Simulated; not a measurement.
# Mg2Sb2, PBE: a self-consistent calculation at fixed positions

Program: an electronic-structure code (development build), plane waves with its own PAW datasets. The cell is a known structure type with other elements put in, then strained and with its atoms displaced. It was generated, and needn't be a real material.

## Input

Lengths are in Å, energies in eV and positions fractional. Keys for the starting density, mixing and convergence are left out.

```yaml
crystal:
  lattice:
    - [4.263841, -0.091253, 0.171654]
    - [-2.210948, 4.148955, 0.011897]
    - [0.279599, 0.183802, 6.958125]
  atoms:
    - { symbol: Mg, position: [0.328433, 0.656575, 0.013114] }
    - { symbol: Mg, position: [0.652771, 0.311144, 0.504742] }
    - { symbol: Sb, position: [0.274502, 0.640783, 0.329407] }
    - { symbol: Sb, position: [0.656066, 0.334879, 0.858404] }
kpoints:
  mp_grid: { grid: [5, 5, 3], shift: [0.5, 0.0, 0.5] }
magnetization:
  spin_polarized: false
scf:
  occupations: { method: fermi_dirac, width: 0.0185 }
  lower_state_search: "off"
hamiltonian:
  pseudopotentials: { kind: paw }
  xc: pbe
basis:
  ecutwfc: 420
```

## Result

- Free energy: -16814.1445 eV per cell, -4203.5361 eV per atom (its zero depends on the PAW datasets)
- Energy extrapolated to zero smearing: -16814.1414 eV per cell
- Valence electrons: 50
- k-points at the start of the run: 38
- Spin: not polarised

Electrons near each atom are the smooth valence density's integral over a sphere (radii in Å: Mg 1.40, Sb 1.40). The spheres may overlap, only waves up to 11 Å⁻¹ are summed, and the values aren't ionic charges.

| Atom | Electrons |
|---|---|
| Mg 1 | 9.38 |
| Mg 2 | 9.11 |
| Sb 3 | 13.33 |
| Sb 4 | 13.21 |

Long-wave Fourier components of the smooth valence density, as its integral over the cell times exp(-iG·r), in electrons:

| h k l | d, Å | Re | Im |
|---|---|---|---|
| 0 0 1 | 6.934 | 2.01 | -1.85 |
| 0 1 0 | 4.096 | -20.1 | -1.68 |
| 1 -1 0 | 3.842 | -19.7 | -1.29 |
| 1 0 0 | 3.707 | -15.4 | -2.11 |
| 0 1 1 | 3.611 | 13.0 | 5.99 |
| 0 0 2 | 3.467 | 7.36 | 16.3 |
| 0 1 -1 | 3.448 | -15.6 | 2.23 |
| 1 -1 1 | 3.433 | 15.2 | 6.38 |
| 1 0 1 | 3.407 | -17.6 | -5.67 |
| 1 -1 -1 | 3.293 | -12.7 | 1.19 |
| 1 0 -1 | 3.147 | 12.8 | -0.43 |
| 0 1 2 | 2.718 | -0.51 | -10.2 |
| 1 0 2 | 2.662 | -5.86 | -1.95 |
| 1 -1 2 | 2.640 | -0.51 | -8.48 |

This state isn't known to be the ground state.
